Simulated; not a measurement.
# As4Os2Gd2, a composed functional: a self-consistent calculation at fixed positions

Program: an electronic-structure code (development build), plane waves with its own PAW datasets. The cell is a known structure type with other elements put in, at an estimated volume. It was generated, and needn't be a real material.

## Input

Lengths are in Å, energies in eV and positions fractional. Keys for the starting density, mixing and convergence are left out.

```yaml
crystal:
  lattice:
    - [3.917811, 0.0, 0.0]
    - [0.0, 3.917811, 0.0]
    - [0.0, 0.0, 9.941059]
  atoms:
    - { symbol: As, position: [0.25, 0.25, 0.6581] }
    - { symbol: As, position: [0.75, 0.75, 0.3419] }
    - { symbol: Os, position: [0.75, 0.25, 0.5] }
    - { symbol: Os, position: [0.25, 0.75, 0.5] }
    - { symbol: Gd, position: [0.25, 0.25, 0.23844] }
    - { symbol: Gd, position: [0.75, 0.75, 0.76156] }
    - { symbol: As, position: [0.75, 0.25, 0.0] }
    - { symbol: As, position: [0.25, 0.75, 0.0] }
kpoints:
  mp_grid: { grid: [5, 5, 2], shift: [0.5, 0.5, 0.0] }
magnetization:
  spin_polarized: false
scf:
  occupations: { method: cold, width: 0.1244 }
  lower_state_search: "off"
hamiltonian:
  pseudopotentials: { kind: paw }
  xc: { exchange: b88, correlation: pbe }
basis:
  ecutwfc: 420
```

## Result

- Free energy: -61026.9455 eV per cell, -7628.3682 eV per atom (its zero depends on the PAW datasets)
- Energy extrapolated to zero smearing: -61026.9045 eV per cell
- Valence electrons: 128
- k-points at the start of the run: 12
- Spin: not polarised

Electrons near each atom are the smooth valence density's integral over a sphere (radii in Å: As 1.40, Os 1.40, Gd 1.40). The spheres may overlap, only waves up to 11 Å⁻¹ are summed, and the values aren't ionic charges.

| Atom | Electrons |
|---|---|
| As 1 | 14.55 |
| As 2 | 14.55 |
| Os 3 | 15.09 |
| Os 4 | 15.09 |
| Gd 5 | 15.93 |
| Gd 6 | 15.93 |
| As 7 | 14.01 |
| As 8 | 14.01 |

Long-wave Fourier components of the smooth valence density, as its integral over the cell times exp(-iG·r), in electrons:

| h k l | d, Å | Re | Im |
|---|---|---|---|
| 0 0 1 | 9.941 | -14.7 | 0.00 |
| 0 0 2 | 4.971 | 12.5 | 0.00 |
| 0 1 1 | 3.645 | -5.50 | 0.00 |
| 0 1 -1 | 3.645 | 5.50 | 0.00 |
| 1 0 1 | 3.645 | -5.50 | 0.00 |
| 1 0 -1 | 3.645 | 5.50 | 0.00 |
| 0 0 3 | 3.314 | 17.5 | 0.00 |
| 0 1 2 | 3.077 | -21.7 | 0.00 |
| 0 1 -2 | 3.077 | 21.7 | 0.00 |
| 1 0 2 | 3.077 | -21.7 | 0.00 |
| 1 0 -2 | 3.077 | 21.7 | 0.00 |
| 1 1 0 | 2.770 | -2.89 | 0.00 |
| 1 -1 0 | 2.770 | 2.89 | 0.00 |
| 1 1 1 | 2.669 | 11.3 | 0.00 |

A later search on this cell and these settings reached a state 13 meV per atom lower, so the state above isn't the ground state.
